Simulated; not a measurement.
# I4Ti4, PBE: a self-consistent calculation at fixed positions

Program: an electronic-structure code (development build), plane waves with its own PAW datasets. The cell is a known structure type with other elements put in, then strained and with its atoms displaced. It was generated, and needn't be a real material.

## Input

Lengths are in Å, energies in eV and positions fractional. Keys for the starting density, mixing and convergence are left out.

```yaml
crystal:
  lattice:
    - [2.148648, 3.675429, 0.013699]
    - [-2.124876, 3.661704, -0.002461]
    - [0.054457, 0.021865, 14.404823]
  atoms:
    - { symbol: I, position: [0.017581, 0.98167, 0.998399] }
    - { symbol: I, position: [0.973854, 0.99931, 0.499658] }
    - { symbol: I, position: [0.34099, 0.32143, 0.7428] }
    - { symbol: I, position: [0.67191, 0.686102, 0.249127] }
    - { symbol: Ti, position: [0.334758, 0.31547, 0.12311] }
    - { symbol: Ti, position: [0.663883, 0.657257, 0.623305] }
    - { symbol: Ti, position: [0.316011, 0.360874, 0.375691] }
    - { symbol: Ti, position: [0.658629, 0.680316, 0.881269] }
kpoints:
  mp_grid: { grid: [5, 5, 2], shift: [0.0, 0.5, 0.0] }
magnetization:
  spin_polarized: false
scf:
  occupations: { method: fermi_dirac }
  lower_state_search: "off"
hamiltonian:
  pseudopotentials: { kind: paw }
  xc: pbe
basis:
  ecutwfc: 420
```

## Result

- Free energy: -40046.6563 eV per cell, -5005.8320 eV per atom (its zero depends on the PAW datasets)
- Energy extrapolated to zero smearing: -40046.3323 eV per cell
- Valence electrons: 116
- k-points at the start of the run: 26
- Spin: not polarised

Electrons near each atom are the smooth valence density's integral over a sphere (radii in Å: I 1.40, Ti 1.40). The spheres may overlap, only waves up to 11 Å⁻¹ are summed, and the values aren't ionic charges.

| Atom | Electrons |
|---|---|
| I 1 | 15.12 |
| I 2 | 15.12 |
| I 3 | 15.09 |
| I 4 | 15.09 |
| Ti 5 | 10.59 |
| Ti 6 | 10.62 |
| Ti 7 | 10.59 |
| Ti 8 | 10.58 |

Long-wave Fourier components of the smooth valence density, as its integral over the cell times exp(-iG·r), in electrons:

| h k l | d, Å | Re | Im |
|---|---|---|---|
| 0 0 1 | 14.405 | -0.37 | -0.17 |
| 0 0 2 | 7.202 | 1.40 | -1.21 |
| 0 0 3 | 4.801 | 2.41 | 1.10 |
| 1 0 0 | 3.703 | -5.15 | 0.43 |
| 0 1 0 | 3.682 | -3.13 | 2.13 |
| 1 1 0 | 3.668 | -6.88 | 2.54 |
| 0 0 4 | 3.601 | 13.1 | 3.66 |
| 1 0 1 | 3.593 | -0.63 | -3.85 |
| 1 0 -1 | 3.579 | -0.50 | -0.90 |
| 0 1 -1 | 3.572 | 0.86 | 1.36 |
| 0 1 1 | 3.563 | 3.55 | 1.54 |
| 1 1 1 | 3.558 | -0.11 | -0.89 |
| 1 1 -1 | 3.553 | -2.18 | -4.47 |
| 1 0 2 | 3.304 | 31.8 | 1.99 |

This state isn't known to be the ground state.
